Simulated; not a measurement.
# LiCaLa, PBEsol: a self-consistent calculation at fixed positions

Program: an electronic-structure code (development build), plane waves with its own PAW datasets. The cell is a known structure type with other elements put in, at an estimated volume. It was generated, and needn't be a real material.

## Input

Lengths are in Å, energies in eV and positions fractional. Keys for the starting density, mixing and convergence are left out.

```yaml
crystal:
  lattice:
    - [0.0, 5.4665, 0.0]
    - [5.4665, 0.0, 0.0]
    - [2.73325, 2.73325, -5.753853]
  atoms:
    - { symbol: Li, position: [0.0, 0.0, 0.0] }
    - { symbol: Ca, position: [0.25, 0.75, 0.5] }
    - { symbol: La, position: [0.5, 0.5, 0.0] }
kpoints:
  mp_grid: { grid: [4, 4, 3], shift: [0.0, 0.0, 0.0] }
magnetization:
  spin_polarized: false
scf:
  occupations: { method: fermi_dirac }
  lower_state_search: "off"
hamiltonian:
  pseudopotentials: { kind: paw }
  xc: pbesol
basis:
  ecutwfc: 420
```

## Result

- Free energy: -8155.4826 eV per cell, -2718.4942 eV per atom (its zero depends on the PAW datasets)
- Energy extrapolated to zero smearing: -8155.3632 eV per cell
- Valence electrons: 24
- k-points at the start of the run: 17
- Spin: not polarised

Electrons near each atom are the smooth valence density's integral over a sphere (radii in Å: Li 1.40, Ca 1.40, La 1.40). The spheres may overlap, only waves up to 11 Å⁻¹ are summed, and the values aren't ionic charges.

| Atom | Electrons |
|---|---|
| Li 1 | 2.33 |
| Ca 2 | 8.26 |
| La 3 | 8.08 |

Long-wave Fourier components of the smooth valence density, as its integral over the cell times exp(-iG·r), in electrons:

| h k l | d, Å | Re | Im |
|---|---|---|---|
| 0 0 1 | 5.754 | 2.30 | 0.00 |
| 0 1 0 | 4.938 | -4.71 | 7.48 |
| 0 1 1 | 4.938 | -4.70 | -7.48 |
| 1 0 0 | 4.938 | -4.71 | -7.48 |
| 1 0 1 | 4.938 | -4.70 | 7.48 |
| 1 1 1 | 3.865 | 0.87 | 0.00 |
| 1 -1 0 | 3.865 | 0.87 | 0.00 |
| 1 1 0 | 3.209 | 12.0 | 0.00 |
| 1 1 2 | 3.209 | 12.0 | 0.00 |
| 1 -1 1 | 3.209 | 12.0 | 0.00 |
| 1 -1 -1 | 3.209 | 12.0 | 0.00 |
| 0 1 2 | 3.140 | -2.50 | 5.55 |
| 0 1 -1 | 3.140 | -2.50 | -5.55 |
| 1 0 2 | 3.140 | -2.50 | -5.55 |

This state isn't known to be the ground state.
